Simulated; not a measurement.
# TeF2, PBE: a self-consistent calculation at fixed positions

Program: an electronic-structure code (development build), plane waves with its own PAW datasets. The system is an isolated atom, molecule or cluster in a periodic box.

## Input

Lengths are in Å, energies in eV and positions fractional. Keys for the starting density, mixing and convergence are left out.

```yaml
crystal:
  lattice:
    - [14.889654, 0.0, 0.0]
    - [0.0, 14.889654, 0.0]
    - [0.0, 0.0, 14.889654]
  atoms:
    - { symbol: Te, position: [0.5, 0.5, 0.5] }
    - { symbol: F, position: [0.5, 0.5, 0.62390998] }
    - { symbol: F, position: [0.5, 0.5, 0.37609002] }
kpoints:
  mp_grid: { grid: [1, 1, 1], shift: [0.0, 0.0, 0.0] }
magnetization:
  spin_polarized: false
scf:
  occupations: { method: fermi_dirac }
  lower_state_search: "off"
hamiltonian:
  pseudopotentials: { kind: paw }
  xc: pbe
basis:
  ecutwfc: 420
```

## Result

- Free energy: -8593.2534 eV per cell, -2864.4178 eV per atom (its zero depends on the PAW datasets)
- Energy extrapolated to zero smearing: -8593.1148 eV per cell
- Valence electrons: 30
- k-points at the start of the run: 1
- Spin: not polarised

Electrons near each atom are the smooth valence density's integral over a sphere (radii in Å: Te 1.40, F 0.96). The spheres may overlap, only waves up to 11 Å⁻¹ are summed, and the values aren't ionic charges.

| Atom | Electrons |
|---|---|
| Te 1 | 14.50 |
| F 2 | 6.74 |
| F 3 | 6.74 |

Long-wave Fourier components of the smooth valence density, as its integral over the cell times exp(-iG·r), in electrons:

| h k l | d, Å | Re | Im |
|---|---|---|---|
| 0 0 1 | 14.890 | -25.3 | 0.00 |
| 0 1 0 | 14.890 | -29.4 | 0.00 |
| 1 0 0 | 14.890 | -29.4 | 0.00 |
| 0 1 1 | 10.529 | 24.8 | 0.00 |
| 0 1 -1 | 10.529 | 24.8 | 0.00 |
| 1 0 1 | 10.529 | 24.8 | 0.00 |
| 1 0 -1 | 10.529 | 24.8 | 0.00 |
| 1 1 0 | 10.529 | 28.9 | 0.00 |
| 1 -1 0 | 10.529 | 28.9 | 0.00 |
| 1 1 1 | 8.597 | -24.3 | 0.00 |
| 1 1 -1 | 8.597 | -24.3 | 0.00 |
| 1 -1 1 | 8.597 | -24.3 | 0.00 |
| 1 -1 -1 | 8.597 | -24.3 | 0.00 |
| 0 0 2 | 7.445 | 14.2 | 0.00 |

This state isn't known to be the ground state.
